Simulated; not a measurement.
# Sr2MnFeO6, r2SCAN: a self-consistent calculation at fixed positions

Program: an electronic-structure code (development build), plane waves with its own PAW datasets. The cell is a known structure type with other elements put in, at an estimated volume. It was generated, and needn't be a real material.

## Input

Lengths are in Å, energies in eV and positions fractional. Keys for the starting density, mixing and convergence are left out.

```yaml
crystal:
  lattice:
    - [0.0, 5.559419, 0.0]
    - [5.559419, 0.0, 0.0]
    - [2.779709, 2.779709, -3.944285]
  atoms:
    - { symbol: Sr, position: [0.75, 0.25, 0.5] }
    - { symbol: Sr, position: [0.25, 0.75, 0.5] }
    - { symbol: Mn, position: [0.5, 0.5, 0.0] }
    - { symbol: Fe, position: [0.0, 0.0, 0.0] }
    - { symbol: O, position: [0.235, 0.235, 0.53] }
    - { symbol: O, position: [0.765, 0.765, 0.47] }
    - { symbol: O, position: [0.248, 0.248, 0.0] }
    - { symbol: O, position: [0.248, 0.752, 0.0] }
    - { symbol: O, position: [0.752, 0.752, 0.0] }
    - { symbol: O, position: [0.752, 0.248, 0.0] }
kpoints:
  mp_grid: { grid: [4, 4, 5], shift: [0.5, 0.5, 0.5] }
magnetization:
  spin_polarized: false
scf:
  occupations: { method: gaussian, width: 0.0634 }
  lower_state_search: "off"
hamiltonian:
  pseudopotentials: { kind: paw }
  xc: r2scan
basis:
  ecutwfc: 500
```

## Result

- Free energy: -18915.5905 eV per cell, -1891.5591 eV per atom (its zero depends on the PAW datasets)
- Energy extrapolated to zero smearing: -18915.5695 eV per cell
- Valence electrons: 87
- k-points at the start of the run: 26
- Spin: not polarised

Electrons near each atom are the smooth valence density's integral over a sphere (radii in Å: Sr 1.40, Mn 1.40, Fe 1.40, O 0.95). The spheres may overlap, only waves up to 11 Å⁻¹ are summed, and the values aren't ionic charges.

| Atom | Electrons |
|---|---|
| Sr 1 | 8.00 |
| Sr 2 | 8.00 |
| Mn 3 | 14.87 |
| Fe 4 | 16.78 |
| O 5 | 5.66 |
| O 6 | 5.66 |
| O 7 | 5.65 |
| O 8 | 5.65 |
| O 9 | 5.65 |
| O 10 | 5.65 |

Long-wave Fourier components of the smooth valence density, as its integral over the cell times exp(-iG·r), in electrons:

| h k l | d, Å | Re | Im |
|---|---|---|---|
| 0 1 0 | 4.544 | 2.33 | 0.00 |
| 0 1 1 | 4.544 | 2.33 | 0.00 |
| 1 0 0 | 4.544 | 2.33 | 0.00 |
| 1 0 1 | 4.544 | 2.33 | 0.00 |
| 0 0 1 | 3.944 | 22.7 | 0.00 |
| 1 1 1 | 3.931 | 22.5 | 0.00 |
| 1 -1 0 | 3.931 | 22.5 | 0.00 |
| 1 1 0 | 2.784 | 20.5 | 0.00 |
| 1 1 2 | 2.784 | 20.5 | 0.00 |
| 1 -1 1 | 2.784 | 20.5 | 0.00 |
| 1 -1 -1 | 2.784 | 20.5 | 0.00 |
| 0 2 1 | 2.780 | 20.3 | 0.00 |
| 2 0 1 | 2.780 | 20.3 | 0.00 |
| 0 1 2 | 2.377 | -0.91 | 0.00 |

This state isn't known to be the ground state.
